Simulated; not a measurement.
# As4Mn4O14, r2SCAN: a self-consistent calculation at fixed positions

Program: an electronic-structure code (development build), plane waves with its own PAW datasets. The cell is a slab in vacuum. It was generated, and needn't be a real material.

## Input

Lengths are in Å, energies in eV and positions fractional. Keys for the starting density, mixing and convergence are left out.

```yaml
crystal:
  lattice:
    - [4.90789, 0.0, 0.0]
    - [0.768969, 5.563036, 0.0]
    - [0.0, 0.0, 26.77349664]
  atoms:
    - { symbol: As, position: [0.440659, 0.713448, 0.34991404] }
    - { symbol: As, position: [0.654141, 0.396617, 0.54822691] }
    - { symbol: As, position: [0.735548, 0.020864, 0.43642601] }
    - { symbol: As, position: [0.879434, 0.746071, 0.63932861] }
    - { symbol: Mn, position: [0.143522, 0.457972, 0.45647722] }
    - { symbol: Mn, position: [0.353456, 0.186283, 0.65237013] }
    - { symbol: Mn, position: [0.994512, 0.28303, 0.33183703] }
    - { symbol: Mn, position: [0.272462, 0.987349, 0.5334658] }
    - { symbol: O, position: [0.769648, 0.601847, 0.31747814] }
    - { symbol: O, position: [0.932505, 0.333617, 0.51691058] }
    - { symbol: O, position: [0.448481, 0.168073, 0.47053204] }
    - { symbol: O, position: [0.65028, 0.885248, 0.68252186] }
    - { symbol: O, position: [0.590381, 0.832826, 0.39051906] }
    - { symbol: O, position: [0.806601, 0.625824, 0.58095801] }
    - { symbol: O, position: [0.280436, 0.513395, 0.37027818] }
    - { symbol: O, position: [0.474256, 0.177436, 0.57652326] }
    - { symbol: O, position: [0.99924, 0.822595, 0.46889069] }
    - { symbol: O, position: [0.13701, 0.532145, 0.67419258] }
    - { symbol: O, position: [0.869198, 0.261183, 0.41415631] }
    - { symbol: O, position: [0.132896, 0.958543, 0.6064868] }
    - { symbol: O, position: [0.224177, 0.937481, 0.31952983] }
    - { symbol: O, position: [0.411418, 0.624078, 0.51408618] }
kpoints:
  mp_grid: { grid: [4, 3, 1], shift: [0.5, 0.5, 0.0] }
magnetization:
  spin_polarized: false
scf:
  occupations: { method: cold, width: 0.0334 }
  lower_state_search: "off"
hamiltonian:
  pseudopotentials: { kind: paw }
  xc: r2scan
efield:
  axis: 3
  dipole_correction: true
basis:
  ecutwfc: 500
```

## Result

- Free energy: -43008.6911 eV per cell, -1954.9405 eV per atom (its zero depends on the PAW datasets)
- Energy extrapolated to zero smearing: -43008.6880 eV per cell
- Valence electrons: 204
- k-points at the start of the run: 6
- Spin: not polarised

Electrons near each atom are the smooth valence density's integral over a sphere (radii in Å: As 1.40, Mn 1.40, O 0.95). The spheres may overlap, only waves up to 11 Å⁻¹ are summed, and the values aren't ionic charges.

| Atom | Electrons |
|---|---|
| As 1 | 17.47 |
| As 2 | 16.00 |
| As 3 | 15.65 |
| As 4 | 15.19 |
| Mn 5 | 14.13 |
| Mn 6 | 13.96 |
| Mn 7 | 13.95 |
| Mn 8 | 14.28 |
| O 9 | 5.61 |
| O 10 | 5.88 |
| O 11 | 5.72 |
| O 12 | 5.64 |
| O 13 | 6.11 |
| O 14 | 5.80 |
| O 15 | 5.93 |
| O 16 | 5.73 |
| O 17 | 5.64 |
| O 18 | 5.56 |
| O 19 | 5.76 |
| O 20 | 5.56 |
| O 21 | 5.71 |
| O 22 | 5.63 |

Long-wave Fourier components of the smooth valence density, as its integral over the cell times exp(-iG·r), in electrons:

| h k l | d, Å | Re | Im |
|---|---|---|---|
| 0 0 1 | 26.773 | -154 | -6.70 |
| 0 0 2 | 13.387 | 47.3 | 5.18 |
| 0 0 3 | 8.925 | 29.1 | 2.68 |
| 0 0 4 | 6.693 | -29.6 | -7.29 |
| 0 1 0 | 5.563 | 0.57 | -1.28 |
| 0 1 1 | 5.447 | -0.67 | 14.3 |
| 0 1 -1 | 5.447 | -1.50 | -2.78 |
| 0 0 5 | 5.355 | -14.7 | 3.18 |
| 0 1 2 | 5.137 | 0.52 | -23.1 |
| 0 1 -2 | 5.137 | 2.81 | -6.00 |
| 1 0 0 | 4.862 | 1.41 | -6.17 |
| 1 0 1 | 4.783 | 0.74 | -0.10 |
| 1 0 -1 | 4.783 | 0.61 | 7.59 |
| 0 1 3 | 4.721 | 0.94 | 18.0 |

This state isn't known to be the ground state.
